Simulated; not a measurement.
# SiO3, PBE: a self-consistent calculation at fixed positions

Program: an electronic-structure code (development build), plane waves with its own PAW datasets. The system is an isolated atom, molecule or cluster in a periodic box.

## Input

Lengths are in Å, energies in eV and positions fractional. Keys for the starting density, mixing and convergence are left out.

```yaml
crystal:
  lattice:
    - [8.574867, 0.0, 0.0]
    - [0.0, 10.70303, 0.0]
    - [0.0, 0.0, 10.742409]
  atoms:
    - { symbol: Si, position: [0.506582852, 0.481493508, 0.484830552] }
    - { symbol: O, position: [0.510710615, 0.4402788, 0.615544945] }
    - { symbol: O, position: [0.518363016, 0.385869554, 0.384455055] }
    - { symbol: O, position: [0.481636984, 0.614130446, 0.452422338] }
kpoints:
  mp_grid: { grid: [1, 1, 1], shift: [0.0, 0.0, 0.0] }
magnetization:
  spin_polarized: false
scf:
  occupations: { method: methfessel_paxton, width: 0.2 }
  lower_state_search: "off"
hamiltonian:
  pseudopotentials: { kind: paw }
  xc: pbe
basis:
  ecutwfc: 420
```

## Result

- Free energy: -2332.0516 eV per cell, -583.0129 eV per atom (its zero depends on the PAW datasets)
- Energy extrapolated to zero smearing: -2332.0628 eV per cell
- Valence electrons: 22
- k-points at the start of the run: 1
- Spin: not polarised

Electrons near each atom are the smooth valence density's integral over a sphere (radii in Å: Si 1.40, O 0.95). The spheres may overlap, only waves up to 11 Å⁻¹ are summed, and the values aren't ionic charges.

| Atom | Electrons |
|---|---|
| Si 1 | 8.24 |
| O 2 | 5.66 |
| O 3 | 5.63 |
| O 4 | 5.65 |

Long-wave Fourier components of the smooth valence density, as its integral over the cell times exp(-iG·r), in electrons:

| h k l | d, Å | Re | Im |
|---|---|---|---|
| 0 0 1 | 10.742 | -17.8 | -2.07 |
| 0 1 0 | 10.703 | -17.7 | -2.57 |
| 1 0 0 | 8.575 | -20.6 | 0.51 |
| 0 1 1 | 7.582 | 14.3 | 1.94 |
| 0 1 -1 | 7.582 | 14.3 | 0.25 |
| 1 0 1 | 6.702 | 16.7 | 1.68 |
| 1 0 -1 | 6.702 | 16.7 | -2.17 |
| 1 1 0 | 6.692 | 17.7 | 1.96 |
| 1 -1 0 | 6.692 | 15.6 | -2.89 |
| 1 1 1 | 5.680 | -14.2 | -1.87 |
| 1 1 -1 | 5.680 | -14.3 | 0.32 |
| 1 -1 1 | 5.680 | -12.5 | 0.83 |
| 1 -1 -1 | 5.680 | -12.6 | 1.72 |
| 0 0 2 | 5.371 | 8.04 | 3.59 |

This state isn't known to be the ground state.
